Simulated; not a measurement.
# Cs2Br2F8, PBE with spin-orbit coupling: a self-consistent calculation at fixed positions

Program: an electronic-structure code (development build), plane waves with its own PAW datasets. The cell is strained, with displaced atoms. It was generated, and needn't be a real material.

## Input

Lengths are in Å, energies in eV and positions fractional. Keys for the starting density, mixing and convergence are left out.

```yaml
crystal:
  lattice:
    - [-0.090128, 6.769855, 0.060014]
    - [5.459894, -0.073116, 0.007092]
    - [2.676991, 3.294193, -5.963037]
  atoms:
    - { symbol: Cs, position: [0.218092, 0.215863, 0.567199] }
    - { symbol: Cs, position: [0.77868, 0.811777, 0.430889] }
    - { symbol: Br, position: [0.498629, 0.989512, 0.000873] }
    - { symbol: Br, position: [0.979265, 0.483431, 0.022478] }
    - { symbol: F, position: [0.344345, 0.847241, 0.324316] }
    - { symbol: F, position: [0.668154, 0.149604, 0.682304] }
    - { symbol: F, position: [0.320062, 0.6055, 0.770542] }
    - { symbol: F, position: [0.932401, 0.604522, 0.777353] }
    - { symbol: F, position: [0.704156, 0.419381, 0.207841] }
    - { symbol: F, position: [0.089841, 0.398881, 0.216577] }
    - { symbol: F, position: [0.771174, 0.988786, 0.993328] }
    - { symbol: F, position: [0.204195, 0.988725, 0.011213] }
kpoints:
  mp_grid: { grid: [3, 4, 3], shift: [0.0, 0.5, 0.0] }
magnetization:
  noncollinear: true
  spin_orbit: true
scf:
  occupations: { method: fermi_dirac, width: 0.0367 }
hamiltonian:
  pseudopotentials: { kind: paw_fr }
  xc: pbe
basis:
  ecutwfc: 420
```

## Result

- Free energy: -23380.5016 eV per cell, -1948.3751 eV per atom (its zero depends on the PAW datasets)
- Energy extrapolated to zero smearing: -23380.5016 eV per cell
- Valence electrons: 88
- k-points at the start of the run: 18
- Spin: spinor wavefunctions, with every site's spin moment under 0.01 μB

Electrons near each atom are the smooth valence density's integral over a sphere (radii in Å: Cs 1.40, Br 1.40, F 0.96). The spheres may overlap, only waves up to 11 Å⁻¹ are summed, and the values aren't ionic charges.

| Atom | Electrons |
|---|---|
| Cs 1 | 6.70 |
| Cs 2 | 6.71 |
| Br 3 | 6.64 |
| Br 4 | 7.34 |
| F 5 | 6.66 |
| F 6 | 6.67 |
| F 7 | 6.64 |
| F 8 | 6.71 |
| F 9 | 6.79 |
| F 10 | 6.73 |
| F 11 | 6.71 |
| F 12 | 6.66 |

Long-wave Fourier components of the smooth valence density, as the integral over the cell of the density times exp(-iG·r), in electrons:

| h k l | d, Å | Re | Im |
|---|---|---|---|
| 0 0 1 | 5.996 | 11.2 | -0.50 |
| 1 0 0 | 5.939 | 5.15 | 0.45 |
| 1 0 1 | 5.849 | 5.20 | 0.52 |
| 0 1 0 | 4.973 | 2.77 | 1.59 |
| 0 1 1 | 4.962 | 1.85 | 0.84 |
| 1 -1 0 | 4.305 | -15.9 | 2.14 |
| 1 1 1 | 4.194 | -17.8 | 0.34 |
| 1 -1 -1 | 3.512 | -5.75 | -0.96 |
| 1 -1 1 | 3.482 | -9.11 | -1.71 |
| 1 0 -1 | 3.469 | 6.01 | 1.86 |
| 1 1 0 | 3.459 | -8.20 | -0.70 |
| 1 1 2 | 3.415 | -7.99 | -0.12 |
| 1 0 2 | 3.415 | 4.32 | -0.61 |
| 2 0 1 | 3.384 | -2.78 | -0.36 |

This state isn't known to be the ground state.
